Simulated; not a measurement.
# BaSm2CoO5, PBE: a self-consistent calculation at fixed positions

Program: an electronic-structure code (development build), plane waves with its own PAW datasets. The cell is strained, with displaced atoms. It was generated, and needn't be a real material.

## Input

Lengths are in Å, energies in eV and positions fractional. Keys for the starting density, mixing and convergence are left out.

```yaml
crystal:
  lattice:
    - [-0.022555, 5.978678, 0.062862]
    - [3.915606, -0.014474, -0.043997]
    - [2.01449, 2.919789, -6.049534]
  atoms:
    - { symbol: Ba, position: [0.010659, 0.020937, 0.985273] }
    - { symbol: Sm, position: [0.708559, 0.207691, 0.587932] }
    - { symbol: Sm, position: [0.28047, 0.80241, 0.416607] }
    - { symbol: Co, position: [0.504258, 0.47831, 0.008565] }
    - { symbol: O, position: [0.507693, 0.997658, 0.999989] }
    - { symbol: O, position: [0.125903, 0.373234, 0.299137] }
    - { symbol: O, position: [0.587666, 0.327751, 0.295106] }
    - { symbol: O, position: [0.899488, 0.662184, 0.70839] }
    - { symbol: O, position: [0.389088, 0.657711, 0.697193] }
kpoints:
  mp_grid: { grid: [4, 5, 3], shift: [0.5, 0.0, 0.0] }
magnetization:
  spin_polarized: false
scf:
  occupations: { method: fermi_dirac }
  lower_state_search: "off"
hamiltonian:
  pseudopotentials: { kind: paw }
  xc: pbe
basis:
  ecutwfc: 420
```

## Result

- Free energy: -30402.3744 eV per cell, -3378.0416 eV per atom (its zero depends on the PAW datasets)
- Energy extrapolated to zero smearing: -30401.5708 eV per cell
- Valence electrons: 89
- k-points at the start of the run: 30
- Spin: not polarised

Electrons near each atom are the smooth valence density's integral over a sphere (radii in Å: Ba 1.40, Sm 1.40, Co 1.39, O 0.95). The spheres may overlap, only waves up to 11 Å⁻¹ are summed, and the values aren't ionic charges.

| Atom | Electrons |
|---|---|
| Ba 1 | 7.33 |
| Sm 2 | 13.66 |
| Sm 3 | 13.78 |
| Co 4 | 16.63 |
| O 5 | 5.65 |
| O 6 | 5.58 |
| O 7 | 5.57 |
| O 8 | 5.58 |
| O 9 | 5.58 |

Long-wave Fourier components of the smooth valence density, as its integral over the cell times exp(-iG·r), in electrons:

| h k l | d, Å | Re | Im |
|---|---|---|---|
| 0 0 1 | 6.057 | -0.95 | 0.17 |
| 1 0 0 | 5.405 | -20.4 | -1.34 |
| 1 0 1 | 5.317 | -22.1 | 3.37 |
| 0 1 1 | 3.750 | -11.6 | -1.16 |
| 0 1 0 | 3.701 | -9.16 | -2.15 |
| 1 0 -1 | 3.379 | 0.42 | -0.49 |
| 1 0 2 | 3.314 | 0.95 | 3.26 |
| 1 -1 0 | 3.286 | -7.16 | -2.81 |
| 1 1 1 | 3.264 | -4.84 | 0.66 |
| 0 0 2 | 3.028 | 13.7 | -0.94 |
| 2 0 1 | 2.989 | 19.7 | -0.86 |
| 1 -1 -1 | 2.925 | 26.3 | -0.42 |
| 1 1 2 | 2.882 | 24.7 | -3.62 |
| 1 1 0 | 2.865 | 24.8 | 3.50 |

This state isn't known to be the ground state.
